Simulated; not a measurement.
# Cl2Zr, r2SCAN: a self-consistent calculation at fixed positions

Program: an electronic-structure code (development build), plane waves with its own PAW datasets. The cell is strained, with displaced atoms. It was generated, and needn't be a real material.

## Input

Lengths are in Å, energies in eV and positions fractional. Keys for the starting density, mixing and convergence are left out.

```yaml
crystal:
  lattice:
    - [3.358861, 0.031922, -0.003815]
    - [-1.651786, 2.776294, -0.00857]
    - [-1.677503, 0.891681, 6.804226]
  atoms:
    - { symbol: Cl, position: [0.429604, 0.525923, 0.275878] }
    - { symbol: Zr, position: [0.033293, 0.01343, 0.981386] }
    - { symbol: Cl, position: [0.290266, 0.760915, 0.740716] }
kpoints:
  mp_grid: { grid: [6, 6, 3], shift: [0.5, 0.5, 0.5] }
magnetization:
  spin_polarized: false
scf:
  occupations: { method: fermi_dirac }
  lower_state_search: "off"
hamiltonian:
  pseudopotentials: { kind: paw }
  xc: r2scan
basis:
  ecutwfc: 500
```

## Result

- Free energy: -6367.4983 eV per cell, -2122.4994 eV per atom (its zero depends on the PAW datasets)
- Energy extrapolated to zero smearing: -6367.4975 eV per cell
- Valence electrons: 26
- k-points at the start of the run: 54
- Spin: not polarised

Electrons near each atom are the smooth valence density's integral over a sphere (radii in Å: Cl 1.28, Zr 1.40). The spheres may overlap, only waves up to 11 Å⁻¹ are summed, and the values aren't ionic charges.

| Atom | Electrons |
|---|---|
| Cl 1 | 6.25 |
| Zr 2 | 10.11 |
| Cl 3 | 6.40 |

Long-wave Fourier components of the smooth valence density, as its integral over the cell times exp(-iG·r), in electrons:

| h k l | d, Å | Re | Im |
|---|---|---|---|
| 0 0 1 | 6.806 | 8.74 | 1.20 |
| 0 0 2 | 3.403 | -1.27 | 2.50 |
| 1 0 0 | 2.872 | 1.67 | -5.65 |
| 1 -1 -1 | 2.825 | 3.80 | 4.01 |
| 1 0 -1 | 2.796 | 3.88 | -3.30 |
| 0 1 0 | 2.769 | 2.40 | 3.03 |
| 1 -1 0 | 2.750 | 4.68 | 1.60 |
| 0 1 1 | 2.688 | 3.03 | 2.90 |
| 1 0 1 | 2.517 | 6.44 | 1.60 |
| 1 -1 -2 | 2.489 | 5.14 | -4.42 |
| 0 1 -1 | 2.457 | 6.80 | -3.75 |
| 1 0 -2 | 2.372 | 6.35 | 1.93 |
| 1 -1 1 | 2.341 | 4.83 | -4.27 |
| 0 1 2 | 2.297 | 5.89 | -2.54 |

This state isn't known to be the ground state.
